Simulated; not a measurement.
# Be4O4, PBE: a self-consistent calculation at fixed positions

Program: an electronic-structure code (development build), plane waves with its own PAW datasets. The cell is strained, with displaced atoms. It was generated, and needn't be a real material.

## Input

Lengths are in Å, energies in eV and positions fractional. Keys for the starting density, mixing and convergence are left out.

```yaml
crystal:
  lattice:
    - [4.029024, 2.326149, -0.003668]
    - [-1.295892, 2.244542, 0.004848]
    - [-0.006911, 0.005096, 4.254726]
  atoms:
    - { symbol: Be, position: [0.155144, 0.507951, 0.000634] }
    - { symbol: Be, position: [0.651339, 0.930423, 0.018946] }
    - { symbol: Be, position: [0.346523, 0.975889, 0.516975] }
    - { symbol: Be, position: [0.843016, 0.536879, 0.523123] }
    - { symbol: O, position: [0.168232, 0.448142, 0.372478] }
    - { symbol: O, position: [0.65196, 0.002081, 0.42257] }
    - { symbol: O, position: [0.326101, 0.994319, 0.84678] }
    - { symbol: O, position: [0.814852, 0.499199, 0.860292] }
kpoints:
  mp_grid: { grid: [4, 7, 4], shift: [0.0, 0.5, 0.0] }
magnetization:
  spin_polarized: false
scf:
  occupations: { method: fermi_dirac }
  lower_state_search: "off"
hamiltonian:
  pseudopotentials: { kind: paw }
  xc: pbe
basis:
  ecutwfc: 420
```

## Result

- Free energy: -2650.7389 eV per cell, -331.3424 eV per atom (its zero depends on the PAW datasets)
- Energy extrapolated to zero smearing: -2650.7389 eV per cell
- Valence electrons: 32
- k-points at the start of the run: 58
- Spin: not polarised

Electrons near each atom are the smooth valence density's integral over a sphere (radii in Å: Be 1.31, O 0.95). The spheres may overlap, only waves up to 11 Å⁻¹ are summed, and the values aren't ionic charges.

| Atom | Electrons |
|---|---|
| Be 1 | 4.51 |
| Be 2 | 4.28 |
| Be 3 | 6.25 |
| Be 4 | 5.50 |
| O 5 | 5.96 |
| O 6 | 6.01 |
| O 7 | 6.03 |
| O 8 | 6.03 |

Long-wave Fourier components of the smooth valence density, as the integral over the cell of the density times exp(-iG·r), in electrons:

| h k l | d, Å | Re | Im |
|---|---|---|---|
| 1 0 0 | 4.652 | -0.86 | -0.15 |
| 0 0 1 | 4.255 | -2.01 | 2.29 |
| 1 0 -1 | 3.142 | 1.80 | 0.50 |
| 1 0 1 | 3.137 | -0.23 | -0.89 |
| 0 1 0 | 2.592 | 0.20 | -0.91 |
| 2 0 0 | 2.326 | -8.30 | -0.89 |
| 1 1 0 | 2.264 | -8.38 | -1.34 |
| 1 -1 0 | 2.264 | -6.48 | -0.03 |
| 0 1 1 | 2.217 | -2.05 | 1.81 |
| 0 1 -1 | 2.210 | -0.14 | 0.01 |
| 0 0 2 | 2.127 | 0.62 | 12.6 |
| 2 0 -1 | 2.042 | 7.03 | 8.63 |
| 2 0 1 | 2.040 | -7.76 | 5.51 |
| 1 -1 -1 | 2.002 | -7.47 | -6.35 |

This state isn't known to be the ground state.
